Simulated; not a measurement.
# Hg2Cr4Br8, PBE: a self-consistent calculation at fixed positions

Program: an electronic-structure code (development build), plane waves with its own PAW datasets. The cell is a known structure type with other elements put in, then strained and with its atoms displaced. It was generated, and needn't be a real material.

## Input

Lengths are in Å, energies in eV and positions fractional. Keys for the starting density, mixing and convergence are left out.

```yaml
crystal:
  lattice:
    - [0.240989, 5.52092, 5.591327]
    - [5.873312, 0.235086, 5.597229]
    - [6.066753, 5.720263, 0.041645]
  atoms:
    - { symbol: Hg, position: [0.437131, 0.329414, 0.348077] }
    - { symbol: Hg, position: [0.684166, 0.609798, 0.571965] }
    - { symbol: Cr, position: [0.970637, 0.027624, 0.966203] }
    - { symbol: Cr, position: [0.520278, 0.039472, 0.977491] }
    - { symbol: Cr, position: [0.031967, 0.995244, 0.501285] }
    - { symbol: Cr, position: [0.981109, 0.442591, 0.026152] }
    - { symbol: Br, position: [0.256892, 0.25738, 0.202652] }
    - { symbol: Br, position: [0.186909, 0.792885, 0.733758] }
    - { symbol: Br, position: [0.252781, 0.223427, 0.81087] }
    - { symbol: Br, position: [0.736604, 0.210486, 0.771114] }
    - { symbol: Br, position: [0.800493, 0.19755, 0.241269] }
    - { symbol: Br, position: [0.753649, 0.796753, 0.744016] }
    - { symbol: Br, position: [0.242516, 0.769225, 0.290066] }
    - { symbol: Br, position: [0.749345, 0.777783, 0.142526] }
kpoints:
  mp_grid: { grid: [3, 3, 3], shift: [0.0, 0.0, 0.5] }
magnetization:
  spin_polarized: false
scf:
  occupations: { method: fermi_dirac }
  lower_state_search: "off"
hamiltonian:
  pseudopotentials: { kind: paw }
  xc: pbe
basis:
  ecutwfc: 420
```

## Result

- Free energy: -63396.9708 eV per cell, -4528.3551 eV per atom (its zero depends on the PAW datasets)
- Energy extrapolated to zero smearing: -63396.5504 eV per cell
- Valence electrons: 152
- k-points at the start of the run: 14
- Spin: not polarised

Electrons near each atom are the smooth valence density's integral over a sphere (radii in Å: Hg 1.40, Cr 1.40, Br 1.40). The spheres may overlap, only waves up to 11 Å⁻¹ are summed, and the values aren't ionic charges.

| Atom | Electrons |
|---|---|
| Hg 1 | 18.74 |
| Hg 2 | 18.59 |
| Cr 3 | 13.02 |
| Cr 4 | 13.76 |
| Cr 5 | 13.33 |
| Cr 6 | 13.12 |
| Br 7 | 6.15 |
| Br 8 | 6.25 |
| Br 9 | 6.15 |
| Br 10 | 6.43 |
| Br 11 | 6.38 |
| Br 12 | 6.07 |
| Br 13 | 6.06 |
| Br 14 | 6.28 |

Long-wave Fourier components of the smooth valence density, as its integral over the cell times exp(-iG·r), in electrons:

| h k l | d, Å | Re | Im |
|---|---|---|---|
| 1 1 1 | 6.702 | -9.98 | 5.20 |
| 0 0 1 | 6.636 | 4.47 | -3.05 |
| 0 1 0 | 6.344 | 11.9 | -13.4 |
| 1 0 0 | 6.338 | 4.64 | 12.4 |
| 0 1 1 | 5.836 | -0.52 | -4.82 |
| 1 1 0 | 5.573 | -0.89 | 1.80 |
| 1 0 1 | 5.491 | 0.13 | 8.48 |
| 1 1 2 | 4.161 | -33.6 | -4.67 |
| 1 2 1 | 4.047 | -31.4 | 2.47 |
| 1 0 -1 | 4.015 | 25.7 | -8.07 |
| 2 1 1 | 3.923 | -28.5 | 9.18 |
| 0 1 -1 | 3.900 | 30.7 | -20.2 |
| 1 -1 0 | 3.855 | 25.7 | -12.3 |
| 1 2 2 | 3.572 | 30.6 | 17.9 |

This state isn't known to be the ground state.
